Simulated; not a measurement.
# HB2, r2SCAN: a self-consistent calculation at fixed positions

Program: an electronic-structure code (development build), plane waves with its own PAW datasets. The cell is a known structure type with other elements put in, at an estimated volume. It was generated, and needn't be a real material.

## Input

Lengths are in Å, energies in eV and positions fractional. Keys for the starting density, mixing and convergence are left out.

```yaml
crystal:
  lattice:
    - [0.0, 2.37675, 0.0]
    - [2.37675, 0.0, 0.0]
    - [1.188375, 1.188375, -2.919317]
  atoms:
    - { symbol: H, position: [0.0, 0.0, 0.0] }
    - { symbol: B, position: [0.333, 0.333, 0.334] }
    - { symbol: B, position: [0.667, 0.667, 0.666] }
kpoints:
  mp_grid: { grid: [8, 8, 6], shift: [0.5, 0.5, 0.5] }
magnetization:
  spin_polarized: false
scf:
  occupations: { method: gaussian, width: 0.028 }
  lower_state_search: "off"
hamiltonian:
  pseudopotentials: { kind: paw }
  xc: r2scan
basis:
  ecutwfc: 500
```

## Result

- Free energy: -324.9158 eV per cell, -108.3053 eV per atom (its zero depends on the PAW datasets)
- Energy extrapolated to zero smearing: -324.9154 eV per cell
- Valence electrons: 7
- k-points at the start of the run: 108
- Spin: not polarised

Electrons near each atom are the smooth valence density's integral over a sphere (radii in Å: H 0.66, B 1.15). The spheres may overlap, only waves up to 11 Å⁻¹ are summed, and the values aren't ionic charges.

| Atom | Electrons |
|---|---|
| H 1 | 0.59 |
| B 2 | 2.99 |
| B 3 | 2.99 |

Long-wave Fourier components of the smooth valence density, as its integral over the cell times exp(-iG·r), in electrons:

| h k l | d, Å | Re | Im |
|---|---|---|---|
| 0 0 1 | 2.919 | -0.64 | 0.00 |
| 0 1 0 | 2.201 | -0.24 | 0.00 |
| 0 1 1 | 2.201 | -0.24 | 0.00 |
| 1 0 0 | 2.201 | -0.24 | 0.00 |
| 1 0 1 | 2.201 | -0.24 | 0.00 |
| 1 1 1 | 1.681 | 0.64 | 0.00 |
| 1 -1 0 | 1.681 | 0.64 | 0.00 |
| 0 1 2 | 1.506 | 0.22 | 0.00 |
| 0 1 -1 | 1.506 | 0.21 | 0.00 |
| 1 0 2 | 1.506 | 0.22 | 0.00 |
| 1 0 -1 | 1.506 | 0.21 | 0.00 |
| 0 0 2 | 1.460 | 0.35 | 0.00 |
| 1 1 0 | 1.456 | 0.25 | 0.00 |
| 1 1 2 | 1.456 | 0.26 | 0.00 |

This state isn't known to be the ground state.
